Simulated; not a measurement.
# CsBe2Sb2, r2SCAN: a self-consistent calculation at fixed positions

Program: an electronic-structure code (development build), plane waves with its own PAW datasets. The cell is a known structure type with other elements put in, then strained and with its atoms displaced. It was generated, and needn't be a real material.

## Input

Lengths are in Å, energies in eV and positions fractional. Keys for the starting density, mixing and convergence are left out.

```yaml
crystal:
  lattice:
    - [-0.018239, 4.020213, -0.06172]
    - [4.039837, -0.018239, 0.042941]
    - [1.932593, 2.113394, -7.014227]
  atoms:
    - { symbol: Cs, position: [0.048926, 0.042796, 0.949498] }
    - { symbol: Be, position: [0.665719, 0.250148, 0.497007] }
    - { symbol: Be, position: [0.260404, 0.694751, 0.500683] }
    - { symbol: Sb, position: [0.354766, 0.358039, 0.290088] }
    - { symbol: Sb, position: [0.669653, 0.664209, 0.73217] }
kpoints:
  mp_grid: { grid: [5, 5, 3], shift: [0.5, 0.5, 0.0] }
magnetization:
  spin_polarized: false
scf:
  occupations: { method: fermi_dirac }
  lower_state_search: "off"
hamiltonian:
  pseudopotentials: { kind: paw }
  xc: r2scan
basis:
  ecutwfc: 500
```

## Result

- Free energy: -18869.9742 eV per cell, -3773.9948 eV per atom (its zero depends on the PAW datasets)
- Energy extrapolated to zero smearing: -18869.9443 eV per cell
- Valence electrons: 43
- k-points at the start of the run: 38
- Spin: not polarised

Electrons near each atom are the smooth valence density's integral over a sphere (radii in Å: Cs 1.40, Be 1.31, Sb 1.40). The spheres may overlap, only waves up to 11 Å⁻¹ are summed, and the values aren't ionic charges.

| Atom | Electrons |
|---|---|
| Cs 1 | 6.80 |
| Be 2 | 1.83 |
| Be 3 | 1.84 |
| Sb 4 | 13.32 |
| Sb 5 | 13.29 |

Long-wave Fourier components of the smooth valence density, as its integral over the cell times exp(-iG·r), in electrons:

| h k l | d, Å | Re | Im |
|---|---|---|---|
| 0 0 1 | 7.001 | -1.24 | 2.55 |
| 0 1 0 | 3.903 | -8.28 | -0.40 |
| 1 0 1 | 3.895 | -10.3 | 2.45 |
| 0 1 1 | 3.859 | -10.1 | 2.35 |
| 1 0 0 | 3.831 | -8.00 | -0.57 |
| 0 0 2 | 3.501 | -13.9 | 4.92 |
| 1 0 2 | 3.094 | 17.0 | -2.32 |
| 0 1 -1 | 3.087 | 19.5 | -1.70 |
| 0 1 2 | 3.022 | 17.1 | -2.07 |
| 1 0 -1 | 2.999 | 19.1 | -1.76 |
| 1 -1 0 | 2.861 | 19.0 | -0.27 |
| 1 1 1 | 2.837 | 18.0 | -4.69 |
| 1 -1 1 | 2.684 | 0.39 | 0.85 |
| 1 1 2 | 2.635 | 3.06 | 0.35 |

This state isn't known to be the ground state.
